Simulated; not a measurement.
# OH2, PBE: a self-consistent calculation at fixed positions

Program: an electronic-structure code (development build), plane waves with its own PAW datasets. The system is an isolated atom, molecule or cluster in a periodic box.

## Input

Lengths are in Å, energies in eV and positions fractional. Keys for the starting density, mixing and convergence are left out.

```yaml
crystal:
  lattice:
    - [9.585252, 0.0, 0.0]
    - [0.0, 9.761903, 0.0]
    - [0.0, 0.0, 10.881369]
  atoms:
    - { symbol: O, position: [0.532840025, 0.467840497, 0.468204042], spin: 1.0 }
    - { symbol: H, position: [0.467159975, 0.533953686, 0.437961723] }
    - { symbol: H, position: [0.530238479, 0.466046314, 0.562038277] }
kpoints:
  mp_grid: { grid: [1, 1, 1], shift: [0.0, 0.0, 0.0] }
magnetization:
  spin_polarized: true
scf:
  occupations: { method: fermi_dirac }
hamiltonian:
  pseudopotentials: { kind: paw }
  xc: pbe
basis:
  ecutwfc: 420
total_charge: 1
```

## Result

- Free energy: -588.5953 eV per cell, -196.1984 eV per atom (its zero depends on the PAW datasets)
- Energy extrapolated to zero smearing: -588.5953 eV per cell
- Valence electrons: 7
- k-points at the start of the run: 1
- Spin: collinear
- Total spin moment of the cell: about 1.0 μB

Electrons near each atom are the smooth valence density's integral over a sphere (radii in Å: O 0.95, H 0.66). The spheres may overlap, only waves up to 11 Å⁻¹ are summed, and the values aren't ionic charges. The spin moments are the program's own, from other spheres that don't overlap.

| Atom | Electrons | Spin moment, μB |
|---|---|---|
| O 1 | 5.57 | 0.33 |
| H 2 | 1.02 | -0.01 |
| H 3 | 0.86 | -0.01 |

Long-wave Fourier components of the smooth valence density, as its integral over the cell times exp(-iG·r), in electrons:

| h k l | d, Å | Re | Im |
|---|---|---|---|
| 0 0 1 | 10.881 | -6.64 | -1.15 |
| 0 1 0 | 9.762 | -6.65 | -1.15 |
| 1 0 0 | 9.585 | -6.64 | 1.17 |
| 0 1 1 | 7.266 | 6.15 | 2.19 |
| 0 1 -1 | 7.266 | 6.47 | 0.01 |
| 1 0 1 | 7.193 | 6.47 | -0.03 |
| 1 0 -1 | 7.193 | 6.13 | -2.20 |
| 1 1 0 | 6.839 | 6.60 | -0.02 |
| 1 -1 0 | 6.839 | 6.02 | -2.19 |
| 1 1 1 | 5.791 | -6.27 | -1.07 |
| 1 1 -1 | 5.791 | -6.25 | 1.10 |
| 1 -1 1 | 5.791 | -6.02 | 1.11 |
| 1 -1 -1 | 5.791 | -5.41 | 3.08 |
| 0 0 2 | 5.441 | 5.66 | 2.08 |

This state isn't known to be the ground state.
